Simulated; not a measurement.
# N4Ge2Zn10, r2SCAN: a self-consistent calculation at fixed positions

Program: an electronic-structure code (development build), plane waves with its own PAW datasets. The cell is a known structure type with other elements put in, then strained and with its atoms displaced. It was generated, and needn't be a real material.

## Input

Lengths are in Å, energies in eV and positions fractional. Keys for the starting density, mixing and convergence are left out.

```yaml
crystal:
  lattice:
    - [3.953012, -0.011907, -0.03595]
    - [1.998423, -7.345743, 0.046884]
    - [0.072158, 0.070726, -7.890764]
  atoms:
    - { symbol: "N", position: [0.789126, 0.410607, 0.748466] }
    - { symbol: "N", position: [0.216005, 0.589973, 0.242094] }
    - { symbol: "N", position: [0.994862, 0.999245, 0.002054] }
    - { symbol: "N", position: [0.002348, 0.992075, 0.50333] }
    - { symbol: Ge, position: [0.454216, 0.116018, 0.755405] }
    - { symbol: Ge, position: [0.571959, 0.897067, 0.25337] }
    - { symbol: Zn, position: [0.196768, 0.618801, 0.885272] }
    - { symbol: Zn, position: [0.817259, 0.369215, 0.389347] }
    - { symbol: Zn, position: [0.814567, 0.367324, 0.10512] }
    - { symbol: Zn, position: [0.17771, 0.628276, 0.60839] }
    - { symbol: Zn, position: [0.326675, 0.314242, 0.988079] }
    - { symbol: Zn, position: [0.65102, 0.692458, 0.481749] }
    - { symbol: Zn, position: [0.668528, 0.683295, 0.01281] }
    - { symbol: Zn, position: [0.356031, 0.30746, 0.511336] }
    - { symbol: Zn, position: [0.604912, 0.786077, 0.756874] }
    - { symbol: Zn, position: [0.396608, 0.204566, 0.258379] }
kpoints:
  mp_grid: { grid: [5, 3, 3], shift: [0.0, 0.5, 0.5] }
magnetization:
  spin_polarized: false
scf:
  occupations: { method: methfessel_paxton, width: 0.0147 }
  lower_state_search: "off"
hamiltonian:
  pseudopotentials: { kind: paw }
  xc: r2scan
basis:
  ecutwfc: 500
```

## Result

- Free energy: -43377.6164 eV per cell, -2711.1010 eV per atom (its zero depends on the PAW datasets)
- Energy extrapolated to zero smearing: -43377.6164 eV per cell
- Valence electrons: 168
- k-points at the start of the run: 23
- Spin: not polarised

Electrons near each atom are the smooth valence density's integral over a sphere (radii in Å: N 1.02, Ge 1.40, Zn 1.40). The spheres may overlap, only waves up to 11 Å⁻¹ are summed, and the values aren't ionic charges.

| Atom | Electrons |
|---|---|
| N 1 | 4.36 |
| N 2 | 4.34 |
| N 3 | 4.26 |
| N 4 | 4.27 |
| Ge 5 | 12.70 |
| Ge 6 | 12.73 |
| Zn 7 | 11.71 |
| Zn 8 | 11.66 |
| Zn 9 | 11.72 |
| Zn 10 | 11.68 |
| Zn 11 | 11.77 |
| Zn 12 | 11.63 |
| Zn 13 | 11.70 |
| Zn 14 | 11.78 |
| Zn 15 | 11.73 |
| Zn 16 | 11.84 |

Long-wave Fourier components of the smooth valence density, as its integral over the cell times exp(-iG·r), in electrons:

| h k l | d, Å | Re | Im |
|---|---|---|---|
| 0 0 1 | 7.889 | 0.24 | -0.11 |
| 0 1 0 | 7.339 | -20.6 | -1.26 |
| 0 1 -1 | 5.422 | 14.8 | 1.48 |
| 0 1 1 | 5.326 | -17.4 | -2.07 |
| 0 0 2 | 3.944 | 4.01 | 3.31 |
| 1 1 0 | 3.822 | -32.0 | 2.57 |
| 1 0 0 | 3.811 | -30.8 | 1.75 |
| 0 2 0 | 3.669 | -28.9 | -1.12 |
| 0 1 -2 | 3.501 | -25.3 | -0.82 |
| 1 0 1 | 3.462 | 14.2 | -0.20 |
| 1 1 1 | 3.458 | -12.8 | -0.06 |
| 0 1 2 | 3.449 | -24.6 | 0.36 |
| 1 1 -1 | 3.422 | 11.0 | -2.11 |
| 1 0 -1 | 3.402 | -11.4 | 0.32 |

This state isn't known to be the ground state.
